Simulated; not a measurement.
# AuH3Eu, PBE: a self-consistent calculation at fixed positions

Program: an electronic-structure code (development build), plane waves with its own PAW datasets. The cell is a known structure type with other elements put in, then strained and with its atoms displaced. It was generated, and needn't be a real material.

## Input

Lengths are in Å, energies in eV and positions fractional. Keys for the starting density, mixing and convergence are left out.

```yaml
crystal:
  lattice:
    - [3.933293, 0.031768, -0.018042]
    - [0.031768, 3.894542, -0.016969]
    - [-0.018042, -0.016969, 4.029851]
  atoms:
    - { symbol: Au, position: [0.964839, 0.975049, 0.034445] }
    - { symbol: H, position: [0.459189, 0.948402, 0.018985] }
    - { symbol: H, position: [0.038936, 0.478162, 0.995341] }
    - { symbol: H, position: [0.982666, 0.965965, 0.472055] }
    - { symbol: Eu, position: [0.552298, 0.455392, 0.490511] }
kpoints:
  mp_grid: { grid: [5, 5, 5], shift: [0.5, 0.0, 0.5] }
magnetization:
  spin_polarized: true
scf:
  occupations: { method: fermi_dirac }
hamiltonian:
  pseudopotentials: { kind: paw }
  xc: pbe
basis:
  ecutwfc: 420
```

## Result

- Free energy: -21964.6275 eV per cell, -4392.9255 eV per atom (its zero depends on the PAW datasets)
- Energy extrapolated to zero smearing: -21964.6049 eV per cell
- Valence electrons: 39
- k-points at the start of the run: 63
- Spin: collinear
- Total spin moment of the cell: about 6.9 μB

Electrons near each atom are the smooth valence density's integral over a sphere (radii in Å: Au 1.40, H 0.66, Eu 1.40). The spheres may overlap, only waves up to 11 Å⁻¹ are summed, and the values aren't ionic charges. The spin moments are the program's own, from other spheres that don't overlap.

| Atom | Electrons | Spin moment, μB |
|---|---|---|
| Au 1 | 18.04 | -0.01 |
| H 2 | 0.61 | -0.02 |
| H 3 | 0.61 | -0.01 |
| H 4 | 0.65 | -0.02 |
| Eu 5 | 14.80 | 6.64 |

Long-wave Fourier components of the smooth valence density, as its integral over the cell times exp(-iG·r), in electrons:

| h k l | d, Å | Re | Im |
|---|---|---|---|
| 0 0 1 | 4.030 | 2.85 | -4.02 |
| 1 0 0 | 3.933 | 3.44 | 6.69 |
| 0 1 0 | 3.894 | 3.37 | -0.76 |
| 1 0 -1 | 2.827 | 17.9 | 0.83 |
| 0 1 -1 | 2.812 | 18.5 | 6.20 |
| 1 0 1 | 2.802 | 19.1 | -2.79 |
| 1 1 0 | 2.790 | 18.7 | 3.51 |
| 0 1 1 | 2.788 | 18.9 | 2.15 |
| 1 -1 0 | 2.745 | 17.5 | -4.21 |
| 1 1 -1 | 2.307 | -1.61 | 5.33 |
| 1 1 1 | 2.280 | -0.28 | 0.84 |
| 1 -1 -1 | 2.269 | 0.99 | 7.18 |
| 1 -1 1 | 2.268 | 0.72 | 2.71 |
| 0 0 2 | 2.015 | 13.7 | -2.19 |

This state isn't known to be the ground state.
